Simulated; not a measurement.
# Mn2O4, r2SCAN +U: a self-consistent calculation at fixed positions

Program: an electronic-structure code (development build), plane waves with its own PAW datasets. The cell is a known structure type with other elements put in, at an estimated volume. It was generated, and needn't be a real material.

## Input

Lengths are in Å, energies in eV and positions fractional. Keys for the starting density, mixing and convergence are left out.

```yaml
crystal:
  lattice:
    - [4.45263273, 0.0, 0.0]
    - [0.0, 4.45263273, 0.0]
    - [0.0, 0.0, 2.92694559]
  atoms:
    - { symbol: Mn, position: [0.0, 0.0, 0.0], spin: 3.0 }
    - { symbol: Mn, position: [0.5, 0.5, 0.5], spin: 3.0 }
    - { symbol: O, position: [0.304, 0.304, 0.0] }
    - { symbol: O, position: [0.696, 0.696, 0.0] }
    - { symbol: O, position: [0.804, 0.196, 0.5] }
    - { symbol: O, position: [0.196, 0.804, 0.5] }
kpoints:
  mp_grid: { grid: [4, 4, 6], shift: [0.0, 0.0, 0.5] }
magnetization:
  spin_polarized: true
scf:
  occupations: { method: fermi_dirac, width: 0.0128 }
hamiltonian:
  pseudopotentials: { kind: paw }
  xc: r2scan
  hubbard:
    projectors: all-electron-ortho-atomic
    sites: [{ species: Mn, l: d, u_eff: 4.25 }]
basis:
  ecutwfc: 500
```

## Result

- Free energy: -10078.4706 eV per cell, -1679.7451 eV per atom (its zero depends on the PAW datasets)
- Energy extrapolated to zero smearing: -10078.4703 eV per cell
- Valence electrons: 54
- k-points at the start of the run: 18
- Spin: collinear
- Total spin moment of the cell: about 6.0 μB

Electrons near each atom are the smooth valence density's integral over a sphere (radii in Å: Mn 1.40, O 0.95). The spheres may overlap, only waves up to 11 Å⁻¹ are summed, and the values aren't ionic charges. The spin moments are the program's own, from other spheres that don't overlap.

| Atom | Electrons | Spin moment, μB |
|---|---|---|
| Mn 1 | 15.50 | 2.94 |
| Mn 2 | 15.50 | 2.94 |
| O 3 | 5.75 | -0.16 |
| O 4 | 5.75 | -0.16 |
| O 5 | 5.75 | -0.16 |
| O 6 | 5.75 | -0.16 |

Long-wave Fourier components of the smooth valence density, as its integral over the cell times exp(-iG·r), in electrons:

| h k l | d, Å | Re | Im |
|---|---|---|---|
| 1 1 0 | 3.148 | 22.7 | 0.00 |
| 1 -1 0 | 3.148 | 22.7 | 0.00 |
| 0 1 1 | 2.446 | 12.6 | 0.00 |
| 0 1 -1 | 2.446 | 12.6 | 0.00 |
| 1 0 1 | 2.446 | 12.6 | 0.00 |
| 1 0 -1 | 2.446 | 12.6 | 0.00 |
| 0 2 0 | 2.226 | 5.73 | 0.00 |
| 2 0 0 | 2.226 | 5.73 | 0.00 |
| 1 1 1 | 2.144 | -11.8 | 0.00 |
| 1 1 -1 | 2.144 | -11.8 | 0.00 |
| 1 -1 1 | 2.144 | 11.8 | 0.00 |
| 1 -1 -1 | 2.144 | 11.8 | 0.00 |
| 1 2 0 | 1.991 | 7.17 | 0.00 |
| 1 -2 0 | 1.991 | -7.17 | 0.00 |

This state isn't known to be the ground state.
